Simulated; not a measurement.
# F2Cd2Cs2Se6, PBE: a self-consistent calculation at fixed positions

Program: an electronic-structure code (development build), plane waves with its own PAW datasets. The cell is a known structure type with other elements put in, then strained and with its atoms displaced. It was generated, and needn't be a real material.

## Input

Lengths are in Å, energies in eV and positions fractional. Keys for the starting density, mixing and convergence are left out.

```yaml
crystal:
  lattice:
    - [4.203277, 0.008335, -0.024064]
    - [2.086673, -7.526136, -0.007576]
    - [0.062643, 0.006461, -10.928971]
  atoms:
    - { symbol: F, position: [0.017125, 0.995375, 0.993666] }
    - { symbol: F, position: [0.027597, 0.989271, 0.495474] }
    - { symbol: Cd, position: [0.471075, 0.078725, 0.750537] }
    - { symbol: Cd, position: [0.548541, 0.917568, 0.253122] }
    - { symbol: Cs, position: [0.74698, 0.525937, 0.742751] }
    - { symbol: Cs, position: [0.27147, 0.488148, 0.248388] }
    - { symbol: Se, position: [0.043608, 0.869789, 0.746933] }
    - { symbol: Se, position: [0.936146, 0.125165, 0.253712] }
    - { symbol: Se, position: [0.356367, 0.255568, 0.942613] }
    - { symbol: Se, position: [0.645157, 0.74856, 0.443352] }
    - { symbol: Se, position: [0.62918, 0.752237, 0.058283] }
    - { symbol: Se, position: [0.386604, 0.234066, 0.557198] }
kpoints:
  mp_grid: { grid: [5, 3, 2], shift: [0.5, 0.5, 0.0] }
magnetization:
  spin_polarized: false
scf:
  occupations: { method: fermi_dirac }
  lower_state_search: "off"
hamiltonian:
  pseudopotentials: { kind: paw }
  xc: pbe
basis:
  ecutwfc: 420
```

## Result

- Free energy: -62277.6234 eV per cell, -5189.8019 eV per atom (its zero depends on the PAW datasets)
- Energy extrapolated to zero smearing: -62277.3198 eV per cell
- Valence electrons: 168
- k-points at the start of the run: 16
- Spin: not polarised

Electrons near each atom are the smooth valence density's integral over a sphere (radii in Å: F 0.96, Cd 1.40, Cs 1.40, Se 1.40). The spheres may overlap, only waves up to 11 Å⁻¹ are summed, and the values aren't ionic charges.

| Atom | Electrons |
|---|---|
| F 1 | 6.48 |
| F 2 | 6.48 |
| Cd 3 | 18.96 |
| Cd 4 | 18.96 |
| Cs 5 | 6.72 |
| Cs 6 | 6.70 |
| Se 7 | 14.81 |
| Se 8 | 14.80 |
| Se 9 | 14.73 |
| Se 10 | 14.76 |
| Se 11 | 14.74 |
| Se 12 | 14.76 |

Long-wave Fourier components of the smooth valence density, as its integral over the cell times exp(-iG·r), in electrons:

| h k l | d, Å | Re | Im |
|---|---|---|---|
| 0 0 1 | 10.928 | -1.31 | 0.04 |
| 0 1 0 | 7.530 | 53.3 | 2.08 |
| 0 1 -1 | 6.204 | -17.3 | -0.92 |
| 0 1 1 | 6.197 | 13.5 | -0.26 |
| 0 0 2 | 5.464 | -19.8 | 0.93 |
| 0 1 -2 | 4.425 | -24.1 | -1.24 |
| 0 1 2 | 4.420 | -22.4 | 0.32 |
| 1 0 0 | 4.053 | -29.1 | 2.75 |
| 1 1 0 | 4.044 | -34.1 | 2.70 |
| 1 0 1 | 3.814 | 20.3 | -1.95 |
| 1 1 1 | 3.806 | -21.8 | -1.81 |
| 1 0 -1 | 3.786 | -19.2 | -2.64 |
| 1 1 -1 | 3.780 | 21.8 | 0.52 |
| 0 2 0 | 3.765 | -13.3 | -0.70 |

This state isn't known to be the ground state.
